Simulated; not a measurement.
# F11Hf2AuNaIr, PBE: a self-consistent calculation at fixed positions

Program: an electronic-structure code (development build), plane waves with its own PAW datasets. The cell is a crystal's, with a point defect. It was generated, and needn't be a real material.

## Input

Lengths are in Å, energies in eV and positions fractional. Keys for the starting density, mixing and convergence are left out.

```yaml
crystal:
  lattice:
    - [4.599381, 3.281757, -0.049351]
    - [4.662385, -3.366629, 0.040984]
    - [3.468352, 0.061125, -7.207944]
  atoms:
    - { symbol: F, position: [0.266991, 0.291574, 0.876862] }
    - { symbol: F, position: [0.726062, 0.752332, 0.109145] }
    - { symbol: Hf, position: [0.514256, 0.508543, 0.768701] }
    - { symbol: Hf, position: [0.489517, 0.512298, 0.225657] }
    - { symbol: Au, position: [0.992409, 0.01226, 0.503138] }
    - { symbol: F, position: [0.513832, 0.498301, 0.488307] }
    - { symbol: F, position: [0.231647, 0.805949, 0.687073] }
    - { symbol: F, position: [0.201479, 0.772798, 0.303419] }
    - { symbol: F, position: [0.758651, 0.212746, 0.321477] }
    - { symbol: F, position: [0.803762, 0.249974, 0.688494] }
    - { symbol: F, position: [0.345997, 0.693202, 0.986841] }
    - { symbol: F, position: [0.682535, 0.338054, 0.991569] }
    - { symbol: Na, position: [0.029235, 0.015954, 0.986688] }
    - { symbol: F, position: [0.248285, 0.266724, 0.347224] }
    - { symbol: F, position: [0.753976, 0.740455, 0.660459] }
    - { symbol: Ir, position: [0.299224, 0.178113, 0.115288] }
kpoints:
  mp_grid: { grid: [4, 4, 3], shift: [0.5, 0.5, 0.0] }
magnetization:
  spin_polarized: false
scf:
  occupations: { method: fermi_dirac }
  lower_state_search: "off"
hamiltonian:
  pseudopotentials: { kind: paw }
  xc: pbe
basis:
  ecutwfc: 420
```

## Result

- Free energy: -66909.9684 eV per cell, -4181.8730 eV per atom (its zero depends on the PAW datasets)
- Energy extrapolated to zero smearing: -66909.7834 eV per cell
- Valence electrons: 174
- k-points at the start of the run: 24
- Spin: not polarised

Electrons near each atom are the smooth valence density's integral over a sphere (radii in Å: F 0.96, Hf 1.40, Au 1.40, Na 1.40, Ir 1.40). The spheres may overlap, only waves up to 11 Å⁻¹ are summed, and the values aren't ionic charges.

| Atom | Electrons |
|---|---|
| F 1 | 6.90 |
| F 2 | 6.73 |
| Hf 3 | 24.68 |
| Hf 4 | 24.53 |
| Au 5 | 17.95 |
| F 6 | 6.74 |
| F 7 | 6.75 |
| F 8 | 6.81 |
| F 9 | 6.76 |
| F 10 | 6.82 |
| F 11 | 6.79 |
| F 12 | 6.78 |
| Na 13 | 8.52 |
| F 14 | 6.83 |
| F 15 | 6.77 |
| Ir 16 | 16.28 |

Long-wave Fourier components of the smooth valence density, as its integral over the cell times exp(-iG·r), in electrons:

| h k l | d, Å | Re | Im |
|---|---|---|---|
| 0 0 1 | 7.203 | 7.88 | -7.96 |
| 0 1 0 | 5.271 | -24.3 | -11.1 |
| 1 0 0 | 5.127 | -33.4 | -12.2 |
| 1 0 1 | 4.895 | -33.5 | -7.51 |
| 0 1 1 | 4.885 | -20.0 | -10.4 |
| 1 1 1 | 4.572 | -11.8 | 5.22 |
| 1 1 0 | 4.170 | 67.8 | -9.87 |
| 0 1 -1 | 3.817 | -1.08 | -1.72 |
| 1 0 -1 | 3.704 | -5.41 | -14.3 |
| 1 1 2 | 3.611 | -21.4 | 12.0 |
| 0 0 2 | 3.601 | -17.3 | -9.70 |
| 1 0 2 | 3.451 | 49.8 | 3.20 |
| 0 1 2 | 3.403 | 55.2 | -11.1 |
| 1 -1 0 | 3.323 | 64.5 | -4.63 |

This state isn't known to be the ground state.
